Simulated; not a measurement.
# Cu8Pt2Yb2, BLYP: a self-consistent calculation at fixed positions

Program: an electronic-structure code (development build), plane waves with its own PAW datasets. The cell is a known structure type with other elements put in, then strained and with its atoms displaced. It was generated, and needn't be a real material.

## Input

Lengths are in Å, energies in eV and positions fractional. Keys for the starting density, mixing and convergence are left out.

```yaml
crystal:
  lattice:
    - [3.830001, -0.036599, -0.031941]
    - [1.983135, -7.222845, -0.005597]
    - [0.054008, 0.009422, -6.560737]
  atoms:
    - { symbol: Cu, position: [0.505129, 0.001606, 0.00606] }
    - { symbol: Cu, position: [0.502146, 0.996926, 0.496892] }
    - { symbol: Pt, position: [0.769047, 0.458327, 0.74204] }
    - { symbol: Pt, position: [0.210089, 0.554175, 0.242213] }
    - { symbol: Cu, position: [0.331035, 0.362177, 0.961239] }
    - { symbol: Cu, position: [0.673625, 0.63005, 0.455099] }
    - { symbol: Cu, position: [0.685594, 0.640485, 0.053505] }
    - { symbol: Cu, position: [0.324252, 0.358621, 0.546788] }
    - { symbol: Yb, position: [0.109673, 0.742624, 0.745196] }
    - { symbol: Yb, position: [0.876464, 0.260174, 0.249586] }
    - { symbol: Cu, position: [0.93935, 0.121299, 0.751813] }
    - { symbol: Cu, position: [0.063642, 0.875207, 0.249314] }
kpoints:
  mp_grid: { grid: [5, 3, 3], shift: [0.5, 0.5, 0.5] }
magnetization:
  spin_polarized: false
scf:
  occupations: { method: fermi_dirac }
  lower_state_search: "off"
hamiltonian:
  pseudopotentials: { kind: paw }
  xc: blyp
basis:
  ecutwfc: 420
```

## Result

- Free energy: -105808.1081 eV per cell, -8817.3423 eV per atom (its zero depends on the PAW datasets)
- Energy extrapolated to zero smearing: -105807.9264 eV per cell
- Valence electrons: 236
- k-points at the start of the run: 23
- Spin: not polarised

Electrons near each atom are the smooth valence density's integral over a sphere (radii in Å: Cu 1.40, Pt 1.40, Yb 1.40). The spheres may overlap, only waves up to 11 Å⁻¹ are summed, and the values aren't ionic charges.

| Atom | Electrons |
|---|---|
| Cu 1 | 18.48 |
| Cu 2 | 18.46 |
| Pt 3 | 17.51 |
| Pt 4 | 17.52 |
| Cu 5 | 19.00 |
| Cu 6 | 19.16 |
| Cu 7 | 19.08 |
| Cu 8 | 18.99 |
| Yb 9 | 22.20 |
| Yb 10 | 22.19 |
| Cu 11 | 18.55 |
| Cu 12 | 18.68 |

Long-wave Fourier components of the smooth valence density, as its integral over the cell times exp(-iG·r), in electrons:

| h k l | d, Å | Re | Im |
|---|---|---|---|
| 0 1 0 | 7.204 | -18.7 | 1.04 |
| 0 0 1 | 6.560 | -0.40 | -2.42 |
| 0 1 -1 | 4.858 | -5.91 | -0.60 |
| 0 1 1 | 4.843 | 7.50 | 0.07 |
| 1 1 0 | 3.718 | -0.89 | 1.80 |
| 1 0 0 | 3.683 | 1.14 | 2.57 |
| 0 2 0 | 3.602 | 7.23 | -0.92 |
| 0 0 2 | 3.280 | -7.33 | -6.48 |
| 1 1 1 | 3.256 | -9.11 | 4.15 |
| 1 0 1 | 3.235 | 4.40 | 0.53 |
| 1 1 -1 | 3.214 | 7.07 | 1.77 |
| 1 0 -1 | 3.189 | -3.70 | -0.72 |
| 0 2 -1 | 3.161 | -4.91 | -1.29 |
| 0 2 1 | 3.153 | 3.31 | -0.26 |

This state isn't known to be the ground state.
